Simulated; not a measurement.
# RuSiCu2S4, LDA with spin-orbit coupling: a self-consistent calculation at fixed positions

Program: an electronic-structure code (development build), plane waves with its own PAW datasets. The cell is a known structure type with other elements put in, at an estimated volume. It was generated, and needn't be a real material.

## Input

Lengths are in Å, energies in eV and positions fractional. Keys for the starting density, mixing and convergence are left out.

```yaml
crystal:
  lattice:
    - [0.0, 5.263567, 0.0]
    - [5.263567, 0.0, 0.0]
    - [2.631784, 2.631784, -5.157184]
  atoms:
    - { symbol: Ru, position: [0.0, 0.0, 0.0] }
    - { symbol: Si, position: [0.5, 0.5, 0.0] }
    - { symbol: Cu, position: [0.75, 0.25, 0.5] }
    - { symbol: Cu, position: [0.25, 0.75, 0.5] }
    - { symbol: S, position: [0.3931, 0.3931, 0.7534] }
    - { symbol: S, position: [0.6069, 0.1465, 0.2466] }
    - { symbol: S, position: [0.8535, 0.8535, 0.7534] }
    - { symbol: S, position: [0.1465, 0.6069, 0.2466] }
kpoints:
  mp_grid: { grid: [4, 4, 4], shift: [0.0, 0.0, 0.5] }
magnetization:
  noncollinear: true
  spin_orbit: true
scf:
  occupations: { method: gaussian, width: 0.1038 }
hamiltonian:
  pseudopotentials: { kind: paw_fr }
  xc: lda
basis:
  ecutwfc: 420
```

## Result

- Free energy: -22960.5097 eV per cell, -2870.0637 eV per atom (its zero depends on the PAW datasets)
- Energy extrapolated to zero smearing: -22960.4954 eV per cell
- Valence electrons: 82
- k-points at the start of the run: 11
- Spin: spinor wavefunctions, with every site's spin moment under 0.01 μB

Electrons near each atom are the smooth valence density's integral over a sphere (radii in Å: Ru 1.40, Si 1.40, Cu 1.40, S 1.32). The spheres may overlap, only waves up to 11 Å⁻¹ are summed, and the values aren't ionic charges.

| Atom | Electrons |
|---|---|
| Ru 1 | 15.15 |
| Si 2 | 4.13 |
| Cu 3 | 18.84 |
| Cu 4 | 18.84 |
| S 5 | 5.56 |
| S 6 | 5.56 |
| S 7 | 5.56 |
| S 8 | 5.56 |

Long-wave Fourier components of the smooth valence density, as its integral over the cell times exp(-iG·r), in electrons:

| h k l | d, Å | Re | Im |
|---|---|---|---|
| 0 0 1 | 5.157 | -18.1 | 0.00 |
| 0 1 0 | 4.688 | 9.02 | 0.00 |
| 0 1 1 | 4.688 | 9.02 | 0.00 |
| 1 0 0 | 4.688 | 9.02 | 0.00 |
| 1 0 1 | 4.688 | 9.02 | 0.00 |
| 1 1 1 | 3.722 | -18.5 | 0.00 |
| 1 -1 0 | 3.722 | -18.5 | 0.00 |
| 1 1 0 | 3.018 | 39.9 | 10.3 |
| 1 1 2 | 3.018 | 39.9 | -10.3 |
| 1 -1 1 | 3.018 | 39.9 | 10.3 |
| 1 -1 -1 | 3.018 | 39.9 | -10.3 |
| 0 1 2 | 2.878 | 9.23 | 0.00 |
| 0 1 -1 | 2.878 | 9.23 | 0.00 |
| 1 0 2 | 2.878 | 9.23 | 0.00 |

This state isn't known to be the ground state.
